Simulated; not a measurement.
# NdFeO3, PBE +U: a self-consistent calculation at fixed positions

Program: an electronic-structure code (development build), plane waves with its own PAW datasets. The cell is a known structure type with other elements put in, at an estimated volume. It was generated, and needn't be a real material.

## Input

Lengths are in Å, energies in eV and positions fractional. Keys for the starting density, mixing and convergence are left out.

```yaml
crystal:
  lattice:
    - [3.8183075, 0.0, 0.0]
    - [0.0, 3.8183075, 0.0]
    - [0.0, 0.0, 3.8183075]
  atoms:
    - { symbol: Nd, position: [0.0, 0.0, 0.0], spin: 3.0 }
    - { symbol: Fe, position: [0.5, 0.5, 0.5], spin: -4.0 }
    - { symbol: O, position: [0.5, 0.0, 0.5], spin: 0.0 }
    - { symbol: O, position: [0.0, 0.5, 0.5], spin: 0.0 }
    - { symbol: O, position: [0.5, 0.5, 0.0], spin: 0.0 }
kpoints:
  mp_grid: { grid: [5, 5, 5], shift: [0.5, 0.5, 0.5] }
magnetization:
  spin_polarized: true
scf:
  occupations: { method: fermi_dirac }
hamiltonian:
  pseudopotentials: { kind: paw }
  xc: pbe
  hubbard:
    projectors: all-electron-atomic
    sites:
      - { species: Fe, l: d, u: 2.02, j: 0.44 }
      - { species: Nd, l: f, u: 3.26, j: 0.43 }
basis:
  ecutwfc: 420
```

## Result

- Free energy: -13516.4799 eV per cell, -2703.2960 eV per atom (its zero depends on the PAW datasets)
- Energy extrapolated to zero smearing: -13516.4380 eV per cell
- Valence electrons: 48
- k-points at the start of the run: 63 (the crystal's symmetry wasn't imposed)
- Spin: collinear
- Total spin moment of the cell: about -0.1 μB

Electrons near each atom are the smooth valence density's integral over a sphere (radii in Å: Nd 1.40, Fe 1.40, O 0.95). The spheres may overlap, only waves up to 11 Å⁻¹ are summed, and the values aren't ionic charges. The spin moments are the program's own, from other spheres that don't overlap.

| Atom | Electrons | Spin moment, μB |
|---|---|---|
| Nd 1 | 11.36 | 3.03 |
| Fe 2 | 16.96 | -2.66 |
| O 3 | 5.72 | -0.08 |
| O 4 | 5.72 | -0.08 |
| O 5 | 5.72 | -0.08 |

Long-wave Fourier components of the smooth valence density, as the integral over the cell of the density times exp(-iG·r), in electrons:

| h k l | d, Å | Re | Im |
|---|---|---|---|
| 0 0 1 | 3.818 | -9.34 | 0.00 |
| 0 1 0 | 3.818 | -9.34 | 0.00 |
| 1 0 0 | 3.818 | -9.34 | 0.00 |
| 0 1 1 | 2.700 | 12.0 | 0.00 |
| 0 1 -1 | 2.700 | 12.1 | 0.00 |
| 1 0 1 | 2.700 | 12.0 | 0.00 |
| 1 0 -1 | 2.700 | 12.1 | 0.00 |
| 1 1 0 | 2.700 | 12.0 | 0.00 |
| 1 -1 0 | 2.700 | 12.1 | 0.00 |
| 1 1 1 | 2.204 | 5.17 | 0.00 |
| 1 1 -1 | 2.204 | 5.13 | 0.00 |
| 1 -1 1 | 2.204 | 5.13 | 0.00 |
| 1 -1 -1 | 2.204 | 5.13 | 0.00 |
| 0 0 2 | 1.909 | 19.2 | 0.00 |

A later search on this cell and these settings reached a lower state, so the state above isn't the ground state. An open f shell has many self-consistent states, and a run often ends in a higher one.
